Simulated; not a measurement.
# RbHgF3, PBE: a self-consistent calculation at fixed positions

Program: an electronic-structure code (development build), plane waves with its own PAW datasets. The cell is strained, with displaced atoms. It was generated, and needn't be a real material.

## Input

Lengths are in Å, energies in eV and positions fractional. Keys for the starting density, mixing and convergence are left out.

```yaml
crystal:
  lattice:
    - [4.569809, 0.002492, -0.077456]
    - [0.002492, 4.664292, 0.001299]
    - [-0.077456, 0.001299, 4.523133]
  atoms:
    - { symbol: Rb, position: [0.989311, 0.048267, 0.016312] }
    - { symbol: Hg, position: [0.480443, 0.476349, 0.557005] }
    - { symbol: F, position: [0.016134, 0.463528, 0.577224] }
    - { symbol: F, position: [0.453573, 0.950791, 0.535444] }
    - { symbol: F, position: [0.470829, 0.484065, 0.921121] }
kpoints:
  mp_grid: { grid: [4, 4, 4], shift: [0.0, 0.0, 0.0] }
magnetization:
  spin_polarized: false
scf:
  occupations: { method: fermi_dirac }
  lower_state_search: "off"
hamiltonian:
  pseudopotentials: { kind: paw }
  xc: pbe
basis:
  ecutwfc: 420
```

## Result

- Free energy: -19503.2460 eV per cell, -3900.6492 eV per atom (its zero depends on the PAW datasets)
- Energy extrapolated to zero smearing: -19503.2419 eV per cell
- Valence electrons: 50
- k-points at the start of the run: 36
- Spin: not polarised

Electrons near each atom are the smooth valence density's integral over a sphere (radii in Å: Rb 1.40, Hg 1.40, F 0.96). The spheres may overlap, only waves up to 11 Å⁻¹ are summed, and the values aren't ionic charges.

| Atom | Electrons |
|---|---|
| Rb 1 | 7.44 |
| Hg 2 | 19.50 |
| F 3 | 6.69 |
| F 4 | 6.66 |
| F 5 | 7.04 |

Long-wave Fourier components of the smooth valence density, as the integral over the cell of the density times exp(-iG·r), in electrons:

| h k l | d, Å | Re | Im |
|---|---|---|---|
| 0 1 0 | 4.664 | -16.4 | -4.39 |
| 1 0 0 | 4.568 | -15.7 | -5.18 |
| 0 0 1 | 4.521 | -15.2 | 12.3 |
| 1 0 -1 | 3.269 | 10.6 | 9.30 |
| 1 1 0 | 3.265 | 12.3 | 0.06 |
| 1 -1 0 | 3.262 | 12.0 | 3.73 |
| 0 1 1 | 3.247 | 12.3 | -9.67 |
| 0 1 -1 | 3.245 | 10.2 | 8.54 |
| 1 0 1 | 3.160 | 13.6 | -3.18 |
| 1 1 -1 | 2.678 | 7.12 | -1.41 |
| 1 -1 -1 | 2.677 | 7.29 | -2.19 |
| 1 1 1 | 2.618 | 5.30 | 3.44 |
| 1 -1 1 | 2.615 | 5.72 | 2.91 |
| 0 2 0 | 2.332 | 24.0 | 6.97 |

This state isn't known to be the ground state.
